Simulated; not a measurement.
# Sr2SbHfO6, a composed functional: a self-consistent calculation at fixed positions

Program: an electronic-structure code (development build), plane waves with its own PAW datasets. The cell is a known structure type with other elements put in, at an estimated volume. It was generated, and needn't be a real material.

## Input

Lengths are in Å, energies in eV and positions fractional. Keys for the starting density, mixing and convergence are left out.

```yaml
crystal:
  lattice:
    - [0.0, 5.670061, 0.0]
    - [5.670061, 0.0, 0.0]
    - [2.835031, 2.835031, -4.124287]
  atoms:
    - { symbol: Sr, position: [0.258, 0.758, 0.484] }
    - { symbol: Sr, position: [0.758, 0.258, 0.484] }
    - { symbol: Sb, position: [0.001, 0.001, 0.998] }
    - { symbol: Hf, position: [0.496, 0.496, 0.008] }
    - { symbol: O, position: [0.767, 0.767, 0.466] }
    - { symbol: O, position: [0.232, 0.232, 0.536] }
    - { symbol: O, position: [0.263, 0.263, 0.956] }
    - { symbol: O, position: [0.263, 0.781, 0.956] }
    - { symbol: O, position: [0.781, 0.781, 0.956] }
    - { symbol: O, position: [0.781, 0.263, 0.956] }
kpoints:
  mp_grid: { grid: [2, 2, 3], shift: [0, 0, 0] }
magnetization:
  spin_polarized: false
scf:
  occupations: { method: fermi_dirac, width: 0.057 }
hamiltonian:
  pseudopotentials: { kind: paw }
  xc:
    exchange: pbe
    correlation: pbe
    exx: { coeff: 0.292, omega: 0.264 }
basis:
  ecutwfc: 420
```

## Result

The hybrid ran on the mesh above. Its free energy and density were then corrected to a 4×4×5 mesh, by adding the change that a PBE run showed between the two meshes.

- Free energy: -32717.2423 eV per cell, -3271.7242 eV per atom (its zero depends on the PAW datasets)
- Valence electrons: 97
- k-points at the start of the run: 6
- Spin: not polarised

Electrons near each atom are the smooth valence density's integral over a sphere (radii in Å: Sr 1.40, Sb 1.40, Hf 1.40, O 0.95). The spheres may overlap, only waves up to 11 Å⁻¹ are summed, and the values aren't ionic charges.

| Atom | Electrons |
|---|---|
| Sr 1 | 7.99 |
| Sr 2 | 7.99 |
| Sb 3 | 14.46 |
| Hf 4 | 24.30 |
| O 5 | 5.80 |
| O 6 | 5.83 |
| O 7 | 5.83 |
| O 8 | 5.83 |
| O 9 | 5.83 |
| O 10 | 5.83 |

Long-wave Fourier components of the smooth valence density, as its integral over the cell times exp(-iG·r), in electrons:

| h k l | d, Å | Re | Im |
|---|---|---|---|
| 0 1 0 | 4.673 | -7.54 | -0.75 |
| 0 1 1 | 4.673 | -7.54 | 0.75 |
| 1 0 0 | 4.673 | -7.54 | -0.75 |
| 1 0 1 | 4.673 | -7.54 | 0.75 |
| 0 0 1 | 4.124 | 28.7 | 3.71 |
| 1 -1 0 | 4.009 | 29.1 | 0.00 |
| 1 1 1 | 4.009 | 29.1 | 0.00 |
| 1 -1 1 | 2.875 | 25.4 | 0.15 |
| 1 1 0 | 2.875 | 25.4 | -0.15 |
| 1 1 2 | 2.875 | 25.4 | 0.15 |
| 1 -1 -1 | 2.875 | 25.4 | -0.15 |
| 0 2 1 | 2.835 | 25.0 | 0.00 |
| 2 0 1 | 2.835 | 25.0 | 0.00 |
| 0 1 -1 | 2.474 | -9.33 | -1.62 |

This state isn't known to be the ground state.
